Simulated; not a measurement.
# CsF2N2H4, r2SCAN: a self-consistent calculation at fixed positions

Program: an electronic-structure code (development build), plane waves with its own PAW datasets. The cell is a known structure type with other elements put in, at an estimated volume. It was generated, and needn't be a real material.

## Input

Lengths are in Å, energies in eV and positions fractional. Keys for the starting density, mixing and convergence are left out.

```yaml
crystal:
  lattice:
    - [0.0, 3.465226, 0.0]
    - [5.702841, -1.732613, 0.0]
    - [1.456135, 0.0, -5.175876]
  atoms:
    - { symbol: Cs, position: [0.0, 0.0, 0.0] }
    - { symbol: F, position: [0.8812, 0.7624, 0.7537] }
    - { symbol: F, position: [0.1188, 0.2376, 0.2463] }
    - { symbol: "N", position: [0.6067, 0.2134, 0.7706] }
    - { symbol: "N", position: [0.3933, 0.7866, 0.2294] }
    - { symbol: H, position: [0.61, 0.22, 0.566] }
    - { symbol: H, position: [0.39, 0.78, 0.434] }
    - { symbol: H, position: [0.701, 0.402, 0.7762] }
    - { symbol: H, position: [0.299, 0.598, 0.2238] }
kpoints:
  mp_grid: { grid: [5, 4, 4], shift: [0.5, 0.5, 0.5] }
magnetization:
  spin_polarized: false
scf:
  occupations: { method: fermi_dirac }
  lower_state_search: "off"
hamiltonian:
  pseudopotentials: { kind: paw }
  xc: r2scan
basis:
  ecutwfc: 500
```

## Result

- Free energy: -8131.6178 eV per cell, -903.5131 eV per atom (its zero depends on the PAW datasets)
- Energy extrapolated to zero smearing: -8131.5704 eV per cell
- Valence electrons: 37
- k-points at the start of the run: 40
- Spin: not polarised

Electrons near each atom are the smooth valence density's integral over a sphere (radii in Å: Cs 1.40, F 0.96, N 1.02, H 0.66). The spheres may overlap, only waves up to 11 Å⁻¹ are summed, and the values aren't ionic charges.

| Atom | Electrons |
|---|---|
| Cs 1 | 7.01 |
| F 2 | 6.72 |
| F 3 | 6.72 |
| N 4 | 5.09 |
| N 5 | 5.09 |
| H 6 | 0.81 |
| H 7 | 0.81 |
| H 8 | 0.82 |
| H 9 | 0.82 |

Long-wave Fourier components of the smooth valence density, as its integral over the cell times exp(-iG·r), in electrons:

| h k l | d, Å | Re | Im |
|---|---|---|---|
| 0 1 0 | 5.490 | 8.29 | 0.00 |
| 0 0 1 | 5.176 | 6.24 | 0.00 |
| 0 1 1 | 4.409 | 1.66 | 0.00 |
| 0 1 -1 | 3.341 | 6.83 | 0.00 |
| 1 0 0 | 3.304 | 5.09 | 0.00 |
| 1 -1 0 | 3.304 | 5.09 | 0.00 |
| 1 0 1 | 2.894 | -9.88 | 0.00 |
| 1 -1 -1 | 2.894 | -9.88 | 0.00 |
| 0 2 1 | 2.753 | 2.70 | 0.00 |
| 0 2 0 | 2.745 | -14.3 | 0.00 |
| 1 0 -1 | 2.688 | 14.4 | 0.00 |
| 1 -1 1 | 2.688 | 14.4 | 0.00 |
| 0 1 2 | 2.632 | 1.30 | 0.00 |
| 0 0 2 | 2.588 | -14.1 | 0.00 |

This state isn't known to be the ground state.
